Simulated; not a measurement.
# HoInAg2, PBE: a self-consistent calculation at fixed positions

Program: an electronic-structure code (development build), plane waves with its own PAW datasets. The cell matches entry 1509820 of the Crystallography Open Database, at 0.986 times its volume per atom.

## Input

Lengths are in Å, energies in eV and positions fractional. Keys for the starting density, mixing and convergence are left out.

```yaml
crystal:
  lattice:
    - [0.0, 3.430689, 3.430689]
    - [3.430689, 0.0, 3.430689]
    - [3.430689, 3.430689, 0.0]
  atoms:
    - { symbol: Ho, position: [0.0, 0.0, 0.0] }
    - { symbol: In, position: [0.5, 0.5, 0.5] }
    - { symbol: Ag, position: [0.25, 0.25, 0.25] }
    - { symbol: Ag, position: [0.75, 0.75, 0.75] }
kpoints:
  mp_grid: { grid: [5, 5, 5], shift: [0.0, 0.0, 0.0] }
magnetization:
  spin_polarized: false
scf:
  occupations: { method: fermi_dirac }
  lower_state_search: "off"
hamiltonian:
  pseudopotentials: { kind: paw }
  xc: pbe
basis:
  ecutwfc: 420
```

## Result

- Free energy: -32097.1264 eV per cell, -8024.2816 eV per atom (its zero depends on the PAW datasets)
- Energy extrapolated to zero smearing: -32096.7540 eV per cell
- Valence electrons: 72
- k-points at the start of the run: 10
- Spin: not polarised

Electrons near each atom are the smooth valence density's integral over a sphere (radii in Å: Ho 1.40, In 1.40, Ag 1.40). The spheres may overlap, only waves up to 11 Å⁻¹ are summed, and the values aren't ionic charges.

| Atom | Electrons |
|---|---|
| Ho 1 | 19.04 |
| In 2 | 11.53 |
| Ag 3 | 18.16 |
| Ag 4 | 18.16 |

Long-wave Fourier components of the smooth valence density, as its integral over the cell times exp(-iG·r), in electrons:

| h k l | d, Å | Re | Im |
|---|---|---|---|
| 0 0 1 | 3.961 | 6.62 | 0.00 |
| 0 1 0 | 3.961 | 6.62 | 0.00 |
| 1 0 0 | 3.961 | 6.62 | 0.00 |
| 1 1 1 | 3.961 | 6.62 | 0.00 |
| 0 1 1 | 3.431 | -4.39 | 0.00 |
| 1 0 1 | 3.431 | -4.39 | 0.00 |
| 1 1 0 | 3.431 | -4.39 | 0.00 |
| 0 1 -1 | 2.426 | 38.5 | 0.00 |
| 1 0 -1 | 2.426 | 38.5 | 0.00 |
| 1 1 2 | 2.426 | 38.5 | 0.00 |
| 1 2 1 | 2.426 | 38.5 | 0.00 |
| 1 -1 0 | 2.426 | 38.5 | 0.00 |
| 2 1 1 | 2.426 | 38.5 | 0.00 |
| 0 1 2 | 2.069 | 4.87 | 0.00 |

This state isn't known to be the ground state.
